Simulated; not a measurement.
# PbSe, r2SCAN: a self-consistent calculation at fixed positions

Program: an electronic-structure code (development build), plane waves with its own PAW datasets. The cell is a known structure type with other elements put in, then strained and with its atoms displaced. It was generated, and needn't be a real material.

## Input

Lengths are in Å, energies in eV and positions fractional. Keys for the starting density, mixing and convergence are left out.

```yaml
crystal:
  lattice:
    - [-0.022539, 2.981833, 2.974082]
    - [3.039391, -0.032192, 2.983735]
    - [3.00817, 2.960265, -0.000971]
  atoms:
    - { symbol: Pb, position: [0.956903, 0.019807, 0.027867] }
    - { symbol: Se, position: [0.492977, 0.520977, 0.430207] }
kpoints:
  mp_grid: { grid: [5, 5, 5], shift: [0.0, 0.5, 0.0] }
magnetization:
  spin_polarized: false
scf:
  occupations: { method: gaussian, width: 0.2232 }
  lower_state_search: "off"
hamiltonian:
  pseudopotentials: { kind: paw }
  xc: r2scan
basis:
  ecutwfc: 500
```

## Result

- Free energy: -17400.1337 eV per cell, -8700.0669 eV per atom (its zero depends on the PAW datasets)
- Energy extrapolated to zero smearing: -17400.1335 eV per cell
- Valence electrons: 30
- k-points at the start of the run: 63
- Spin: not polarised

Electrons near each atom are the smooth valence density's integral over a sphere (radii in Å: Pb 1.40, Se 1.40). The spheres may overlap, only waves up to 11 Å⁻¹ are summed, and the values aren't ionic charges.

| Atom | Electrons |
|---|---|
| Pb 1 | 11.95 |
| Se 2 | 15.12 |

Long-wave Fourier components of the smooth valence density, as its integral over the cell times exp(-iG·r), in electrons:

| h k l | d, Å | Re | Im |
|---|---|---|---|
| 0 1 0 | 3.492 | -3.36 | 0.51 |
| 1 0 0 | 3.477 | -3.68 | 1.75 |
| 0 0 1 | 3.445 | -2.37 | -6.48 |
| 1 1 1 | 3.443 | -2.66 | -4.30 |
| 0 1 1 | 3.035 | 17.7 | 1.15 |
| 1 0 1 | 2.987 | 17.1 | 5.81 |
| 1 1 0 | 2.979 | 18.2 | 0.11 |
| 1 -1 0 | 2.148 | 12.7 | 3.32 |
| 1 2 1 | 2.129 | 12.8 | 1.07 |
| 1 0 -1 | 2.123 | 11.9 | -1.12 |
| 0 1 -1 | 2.113 | 11.6 | -4.19 |
| 1 1 2 | 2.110 | 10.4 | 4.86 |
| 2 1 1 | 2.106 | 12.1 | 4.27 |
| 0 2 1 | 1.835 | -3.62 | -2.69 |

This state isn't known to be the ground state.
